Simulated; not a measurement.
# YIr2Si2, r2SCAN: a self-consistent calculation at fixed positions

Program: an electronic-structure code (development build), plane waves with its own PAW datasets. The cell is a known structure type with other elements put in, then strained and with its atoms displaced. It was generated, and needn't be a real material.

## Input

Lengths are in Å, energies in eV and positions fractional. Keys for the starting density, mixing and convergence are left out.

```yaml
crystal:
  lattice:
    - [0.033112, 4.05287, 0.035113]
    - [4.144272, 0.033112, 0.055816]
    - [2.024645, 2.002699, -4.594162]
  atoms:
    - { symbol: "Y", position: [0.935659, 0.978162, 0.999571] }
    - { symbol: Ir, position: [0.758545, 0.22158, 0.496219] }
    - { symbol: Ir, position: [0.24424, 0.730066, 0.516789] }
    - { symbol: Si, position: [0.355544, 0.339124, 0.320474] }
    - { symbol: Si, position: [0.597086, 0.629764, 0.748621] }
kpoints:
  mp_grid: { grid: [5, 5, 4], shift: [0.5, 0.0, 0.0] }
magnetization:
  spin_polarized: false
scf:
  occupations: { method: fermi_dirac, width: 0.1205 }
  lower_state_search: "off"
hamiltonian:
  pseudopotentials: { kind: paw }
  xc: r2scan
basis:
  ecutwfc: 500
```

## Result

- Free energy: -29038.9492 eV per cell, -5807.7898 eV per atom (its zero depends on the PAW datasets)
- Energy extrapolated to zero smearing: -29038.8818 eV per cell
- Valence electrons: 53
- k-points at the start of the run: 51
- Spin: not polarised

Electrons near each atom are the smooth valence density's integral over a sphere (radii in Å: Y 1.40, Ir 1.40, Si 1.40). The spheres may overlap, only waves up to 11 Å⁻¹ are summed, and the values aren't ionic charges.

| Atom | Electrons |
|---|---|
| Y 1 | 8.96 |
| Ir 2 | 16.69 |
| Ir 3 | 16.69 |
| Si 4 | 4.86 |
| Si 5 | 4.36 |

Long-wave Fourier components of the smooth valence density, as its integral over the cell times exp(-iG·r), in electrons:

| h k l | d, Å | Re | Im |
|---|---|---|---|
| 0 0 1 | 4.638 | -20.1 | 1.33 |
| 0 1 0 | 3.821 | 4.98 | 0.79 |
| 0 1 1 | 3.745 | 2.02 | 0.96 |
| 1 0 0 | 3.737 | 4.52 | 2.21 |
| 1 0 1 | 3.690 | 4.66 | 2.71 |
| 1 1 1 | 2.920 | -13.1 | 0.67 |
| 1 -1 0 | 2.874 | -12.3 | 4.56 |
| 0 1 -1 | 2.511 | 5.74 | 0.99 |
| 1 1 0 | 2.507 | 19.5 | 4.43 |
| 1 0 -1 | 2.478 | 2.85 | 1.87 |
| 1 -1 1 | 2.450 | 18.9 | -2.10 |
| 0 1 2 | 2.446 | 7.22 | 0.42 |
| 1 0 2 | 2.438 | 3.18 | 1.44 |
| 1 1 2 | 2.437 | 18.5 | 3.05 |

This state isn't known to be the ground state.
